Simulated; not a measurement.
# CsCrP2S7, PBE: a self-consistent calculation at fixed positions

Program: an electronic-structure code (development build), plane waves with its own PAW datasets. The cell is strained, with displaced atoms. It was generated, and needn't be a real material.

## Input

Lengths are in Å, energies in eV and positions fractional. Keys for the starting density, mixing and convergence are left out.

```yaml
crystal:
  lattice:
    - [4.243082, 4.7689, 0.058281]
    - [4.119159, -4.657431, 0.022575]
    - [0.803248, -0.013482, -6.561695]
  atoms:
    - { symbol: Cs, position: [0.876481, 0.099372, 0.998264] }
    - { symbol: Cr, position: [0.484075, 0.529006, 0.493573] }
    - { symbol: P, position: [0.949756, 0.667914, 0.597267] }
    - { symbol: P, position: [0.353015, 0.072259, 0.425125] }
    - { symbol: S, position: [0.666748, 0.666034, 0.774305] }
    - { symbol: S, position: [0.364127, 0.345011, 0.230264] }
    - { symbol: S, position: [0.852777, 0.508056, 0.337315] }
    - { symbol: S, position: [0.468327, 0.171022, 0.666477] }
    - { symbol: S, position: [0.17206, 0.540195, 0.703949] }
    - { symbol: S, position: [0.453097, 0.813061, 0.261311] }
    - { symbol: S, position: [0.020444, 0.011317, 0.521174] }
kpoints:
  mp_grid: { grid: [3, 3, 3], shift: [0.0, 0.5, 0.5] }
magnetization:
  spin_polarized: false
scf:
  occupations: { method: fermi_dirac }
  lower_state_search: "off"
hamiltonian:
  pseudopotentials: { kind: paw }
  xc: pbe
basis:
  ecutwfc: 420
```

## Result

- Free energy: -16878.3179 eV per cell, -1534.3925 eV per atom (its zero depends on the PAW datasets)
- Energy extrapolated to zero smearing: -16878.1705 eV per cell
- Valence electrons: 75
- k-points at the start of the run: 14
- Spin: not polarised

Electrons near each atom are the smooth valence density's integral over a sphere (radii in Å: Cs 1.40, Cr 1.40, P 1.39, S 1.32). The spheres may overlap, only waves up to 11 Å⁻¹ are summed, and the values aren't ionic charges.

| Atom | Electrons |
|---|---|
| Cs 1 | 6.70 |
| Cr 2 | 13.62 |
| P 3 | 5.65 |
| P 4 | 5.60 |
| S 5 | 5.42 |
| S 6 | 5.50 |
| S 7 | 5.32 |
| S 8 | 5.61 |
| S 9 | 5.71 |
| S 10 | 5.40 |
| S 11 | 5.49 |

Long-wave Fourier components of the smooth valence density, as its integral over the cell times exp(-iG·r), in electrons:

| h k l | d, Å | Re | Im |
|---|---|---|---|
| 0 0 1 | 6.569 | -23.1 | 0.51 |
| 1 0 0 | 6.317 | -11.4 | -1.26 |
| 0 1 0 | 6.150 | -11.2 | 1.54 |
| 1 0 1 | 4.748 | 7.85 | 11.5 |
| 1 -1 0 | 4.712 | 14.3 | 0.54 |
| 0 1 1 | 4.699 | 9.28 | -5.65 |
| 1 0 -1 | 4.381 | 12.4 | 2.28 |
| 0 1 -1 | 4.305 | 14.2 | -3.46 |
| 1 1 0 | 4.154 | 5.77 | -0.01 |
| 1 -1 -1 | 3.842 | -9.44 | 7.31 |
| 1 -1 1 | 3.816 | -8.17 | 8.72 |
| 1 1 1 | 3.703 | -10.4 | -0.15 |
| 1 1 -1 | 3.346 | 0.84 | 2.17 |
| 0 0 2 | 3.284 | 3.88 | -1.11 |

This state isn't known to be the ground state.
